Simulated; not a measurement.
# I6Si2B, r2SCAN: a self-consistent calculation at fixed positions

Program: an electronic-structure code (development build), plane waves with its own PAW datasets. The cell is a crystal's, with a point defect. It was generated, and needn't be a real material.

## Input

Lengths are in Å, energies in eV and positions fractional. Keys for the starting density, mixing and convergence are left out.

```yaml
crystal:
  lattice:
    - [7.425061, 0.015748, 0.03394]
    - [-3.698892, 6.418817, -0.006213]
    - [-3.672806, 2.147231, 7.720304]
  atoms:
    - { symbol: I, position: [0.424554, 0.247025, 0.243669] }
    - { symbol: I, position: [0.749963, 0.903259, 0.254838] }
    - { symbol: I, position: [0.074264, 0.596041, 0.260418] }
    - { symbol: I, position: [0.59893, 0.773894, 0.714736] }
    - { symbol: I, position: [0.246086, 0.079668, 0.751594] }
    - { symbol: I, position: [0.905191, 0.42206, 0.734375] }
    - { symbol: Si, position: [0.072881, 0.956085, 0.162988] }
    - { symbol: Si, position: [0.947919, 0.057993, 0.838804] }
    - { symbol: B, position: [0.683105, 0.382852, 0.004188] }
kpoints:
  mp_grid: { grid: [3, 3, 3], shift: [0.5, 0.5, 0.0] }
magnetization:
  spin_polarized: false
scf:
  occupations: { method: gaussian, width: 0.0197 }
  lower_state_search: "off"
hamiltonian:
  pseudopotentials: { kind: paw }
  xc: r2scan
basis:
  ecutwfc: 500
```

## Result

- Free energy: -46600.0707 eV per cell, -5177.7856 eV per atom (its zero depends on the PAW datasets)
- Energy extrapolated to zero smearing: -46600.0699 eV per cell
- Valence electrons: 113
- k-points at the start of the run: 14
- Spin: not polarised

Electrons near each atom are the smooth valence density's integral over a sphere (radii in Å: I 1.40, Si 1.40, B 1.15). The spheres may overlap, only waves up to 11 Å⁻¹ are summed, and the values aren't ionic charges.

| Atom | Electrons |
|---|---|
| I 1 | 15.09 |
| I 2 | 15.06 |
| I 3 | 15.10 |
| I 4 | 15.06 |
| I 5 | 15.08 |
| I 6 | 15.06 |
| Si 7 | 3.30 |
| Si 8 | 3.17 |
| B 9 | 1.86 |

Long-wave Fourier components of the smooth valence density, as its integral over the cell times exp(-iG·r), in electrons:

| h k l | d, Å | Re | Im |
|---|---|---|---|
| 0 0 1 | 7.733 | 0.29 | -0.46 |
| 1 0 0 | 6.222 | 4.91 | 5.33 |
| 0 1 0 | 6.188 | 6.04 | 0.84 |
| 1 -1 -1 | 6.175 | 7.24 | -4.84 |
| 1 -1 0 | 5.630 | 3.05 | -6.34 |
| 0 1 1 | 5.630 | 5.47 | -3.74 |
| 1 0 -1 | 5.608 | 3.70 | -2.14 |
| 1 0 1 | 4.331 | -0.37 | -0.48 |
| 0 1 -1 | 4.299 | -0.79 | -6.28 |
| 1 -1 -2 | 4.290 | -2.58 | 4.62 |
| 0 0 2 | 3.867 | -70.9 | -6.03 |
| 1 -1 1 | 3.771 | -1.56 | -5.19 |
| 0 1 2 | 3.768 | -1.83 | -1.26 |
| 1 0 -2 | 3.748 | -6.14 | -5.12 |

This state isn't known to be the ground state.
